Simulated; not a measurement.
# ThAu2In, PBE: a self-consistent calculation at fixed positions

Program: an electronic-structure code (development build), plane waves with its own PAW datasets. The cell is strained, with displaced atoms. It was generated, and needn't be a real material.

## Input

Lengths are in Å, energies in eV and positions fractional. Keys for the starting density, mixing and convergence are left out.

```yaml
crystal:
  lattice:
    - [0.176919, 3.565326, 3.593706]
    - [3.557077, 0.14704, 3.623585]
    - [3.642489, 3.680617, 0.061628]
  atoms:
    - { symbol: Th, position: [0.514551, 0.506604, 0.501517] }
    - { symbol: Au, position: [0.260056, 0.265647, 0.240794] }
    - { symbol: Au, position: [0.74043, 0.768533, 0.749281] }
    - { symbol: In, position: [0.000115, 0.003522, 0.009227] }
kpoints:
  mp_grid: { grid: [5, 5, 4], shift: [0.0, 0.0, 0.0] }
magnetization:
  spin_polarized: false
scf:
  occupations: { method: fermi_dirac, width: 0.0289 }
  lower_state_search: "off"
hamiltonian:
  pseudopotentials: { kind: paw }
  xc: pbe
basis:
  ecutwfc: 420
```

## Result

- Free energy: -45132.6543 eV per cell, -11283.1636 eV per atom (its zero depends on the PAW datasets)
- Energy extrapolated to zero smearing: -45132.6497 eV per cell
- Valence electrons: 63
- k-points at the start of the run: 51
- Spin: not polarised

Electrons near each atom are the smooth valence density's integral over a sphere (radii in Å: Th 1.40, Au 1.40, In 1.40). The spheres may overlap, only waves up to 11 Å⁻¹ are summed, and the values aren't ionic charges.

| Atom | Electrons |
|---|---|
| Th 1 | 8.56 |
| Au 2 | 17.95 |
| Au 3 | 17.94 |
| In 4 | 11.48 |

Long-wave Fourier components of the smooth valence density, as its integral over the cell times exp(-iG·r), in electrons:

| h k l | d, Å | Re | Im |
|---|---|---|---|
| 1 1 1 | 4.243 | 3.91 | 0.09 |
| 0 0 1 | 4.147 | 3.94 | -0.46 |
| 0 1 0 | 4.013 | 3.53 | 0.01 |
| 1 0 0 | 3.967 | 1.57 | 0.55 |
| 1 1 0 | 3.577 | -12.8 | 2.02 |
| 1 0 1 | 3.542 | -13.0 | -1.83 |
| 0 1 1 | 3.503 | -12.9 | 1.08 |
| 1 1 2 | 2.588 | 29.2 | -2.24 |
| 1 2 1 | 2.535 | 28.1 | -4.74 |
| 2 1 1 | 2.526 | 28.2 | -2.63 |
| 0 1 -1 | 2.507 | 28.0 | -2.54 |
| 1 0 -1 | 2.472 | 27.5 | -0.46 |
| 1 -1 0 | 2.403 | 26.4 | 1.98 |
| 2 1 2 | 2.191 | 2.80 | -0.31 |

This state isn't known to be the ground state.
